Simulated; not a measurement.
# Sc6Sn2B2, PBE: a self-consistent calculation at fixed positions

Program: an electronic-structure code (development build), plane waves with its own PAW datasets. The cell is strained, with displaced atoms. It was generated, and needn't be a real material.

## Input

Lengths are in Å, energies in eV and positions fractional. Keys for the starting density, mixing and convergence are left out.

```yaml
crystal:
  lattice:
    - [9.278075, -0.205397, -0.203656]
    - [-0.102699, 4.724082, 0.039575]
    - [-0.101828, 0.039575, 4.516648]
  atoms:
    - { symbol: Sc, position: [0.00481, 0.471327, 0.483878] }
    - { symbol: Sc, position: [0.506819, 0.502549, 0.488294] }
    - { symbol: Sc, position: [0.243383, 0.001985, 0.47954] }
    - { symbol: Sc, position: [0.756067, 0.004668, 0.493753] }
    - { symbol: Sc, position: [0.252828, 0.504921, 0.981473] }
    - { symbol: Sc, position: [0.741216, 0.494975, 0.992992] }
    - { symbol: Sn, position: [0.003121, 0.013557, 0.000947] }
    - { symbol: Sn, position: [0.490978, 0.017792, 0.999086] }
    - { symbol: B, position: [0.244611, 0.483458, 0.491511] }
    - { symbol: B, position: [0.73897, 0.499819, 0.486754] }
kpoints:
  mp_grid: { grid: [2, 4, 4], shift: [0.0, 0.0, 0.0] }
magnetization:
  spin_polarized: false
scf:
  occupations: { method: gaussian, width: 0.1689 }
  lower_state_search: "off"
hamiltonian:
  pseudopotentials: { kind: paw }
  xc: pbe
basis:
  ecutwfc: 420
```

## Result

- Free energy: -25180.5986 eV per cell, -2518.0599 eV per atom (its zero depends on the PAW datasets)
- Energy extrapolated to zero smearing: -25180.5736 eV per cell
- Valence electrons: 100
- k-points at the start of the run: 20
- Spin: not polarised

Electrons near each atom are the smooth valence density's integral over a sphere (radii in Å: Sc 1.40, Sn 1.40, B 1.15). The spheres may overlap, only waves up to 11 Å⁻¹ are summed, and the values aren't ionic charges.

| Atom | Electrons |
|---|---|
| Sc 1 | 9.63 |
| Sc 2 | 9.68 |
| Sc 3 | 9.61 |
| Sc 4 | 9.58 |
| Sc 5 | 9.69 |
| Sc 6 | 9.68 |
| Sn 7 | 12.33 |
| Sn 8 | 12.31 |
| B 9 | 2.98 |
| B 10 | 3.00 |

Long-wave Fourier components of the smooth valence density, as its integral over the cell times exp(-iG·r), in electrons:

| h k l | d, Å | Re | Im |
|---|---|---|---|
| 1 0 0 | 9.265 | -0.02 | -0.89 |
| 0 1 0 | 4.720 | 0.24 | -4.21 |
| 2 0 0 | 4.632 | 0.22 | -1.66 |
| 0 0 1 | 4.513 | 0.29 | -1.84 |
| 1 -1 0 | 4.281 | 1.22 | 0.41 |
| 1 1 0 | 4.134 | 1.72 | -2.19 |
| 1 0 -1 | 4.129 | -1.03 | -0.48 |
| 1 0 1 | 3.989 | -1.12 | -1.30 |
| 2 -1 0 | 3.380 | 7.94 | 4.97 |
| 2 0 -1 | 3.306 | 7.90 | 2.49 |
| 0 1 1 | 3.288 | 7.41 | -0.96 |
| 2 1 0 | 3.237 | 7.50 | 0.15 |
| 0 1 -1 | 3.237 | 7.58 | 0.65 |
| 2 0 1 | 3.164 | 7.14 | 0.65 |

This state isn't known to be the ground state.
